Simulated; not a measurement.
# LiZnP, PBE: a self-consistent calculation at fixed positions

Program: an electronic-structure code (development build), plane waves with its own PAW datasets. The cell matches entry 1538772 of the Crystallography Open Database, at 1.027 times its volume per atom.

## Input

Lengths are in Å, energies in eV and positions fractional. Keys for the starting density, mixing and convergence are left out.

```yaml
crystal:
  lattice:
    - [0.0, 2.915177, 2.915177]
    - [2.915177, 0.0, 2.915177]
    - [2.915177, 2.915177, 0.0]
  atoms:
    - { symbol: Li, position: [0.75, 0.75, 0.75] }
    - { symbol: Zn, position: [0.25, 0.25, 0.25] }
    - { symbol: P, position: [0.0, 0.0, 0.0] }
kpoints:
  mp_grid: { grid: [5, 5, 5], shift: [0.0, 0.0, 0.0] }
magnetization:
  spin_polarized: false
scf:
  occupations: { method: fermi_dirac, width: 0.0185 }
  lower_state_search: "off"
hamiltonian:
  pseudopotentials: { kind: paw }
  xc: pbe
basis:
  ecutwfc: 420
```

## Result

- Free energy: -4281.0685 eV per cell, -1427.0228 eV per atom (its zero depends on the PAW datasets)
- Energy extrapolated to zero smearing: -4281.0685 eV per cell
- Valence electrons: 20
- k-points at the start of the run: 10
- Spin: not polarised

Electrons near each atom are the smooth valence density's integral over a sphere (radii in Å: Li 1.40, Zn 1.40, P 1.39). The spheres may overlap, only waves up to 11 Å⁻¹ are summed, and the values aren't ionic charges.

| Atom | Electrons |
|---|---|
| Li 1 | 2.94 |
| Zn 2 | 11.29 |
| P 3 | 4.66 |

Long-wave Fourier components of the smooth valence density, as its integral over the cell times exp(-iG·r), in electrons:

| h k l | d, Å | Re | Im |
|---|---|---|---|
| 0 0 1 | 3.366 | 2.29 | -6.95 |
| 0 1 0 | 3.366 | 2.29 | -6.95 |
| 1 0 0 | 3.366 | 2.29 | -6.95 |
| 1 1 1 | 3.366 | 2.29 | 6.95 |
| 0 1 1 | 2.915 | -8.40 | 0.00 |
| 1 0 1 | 2.915 | -8.40 | 0.00 |
| 1 1 0 | 2.915 | -8.40 | 0.00 |
| 0 1 -1 | 2.061 | 8.41 | 0.00 |
| 1 0 -1 | 2.061 | 8.41 | 0.00 |
| 1 1 2 | 2.061 | 8.41 | 0.00 |
| 1 2 1 | 2.061 | 8.41 | 0.00 |
| 1 -1 0 | 2.061 | 8.41 | 0.00 |
| 2 1 1 | 2.061 | 8.41 | 0.00 |
| 0 1 2 | 1.758 | -0.05 | 4.30 |

This state isn't known to be the ground state.
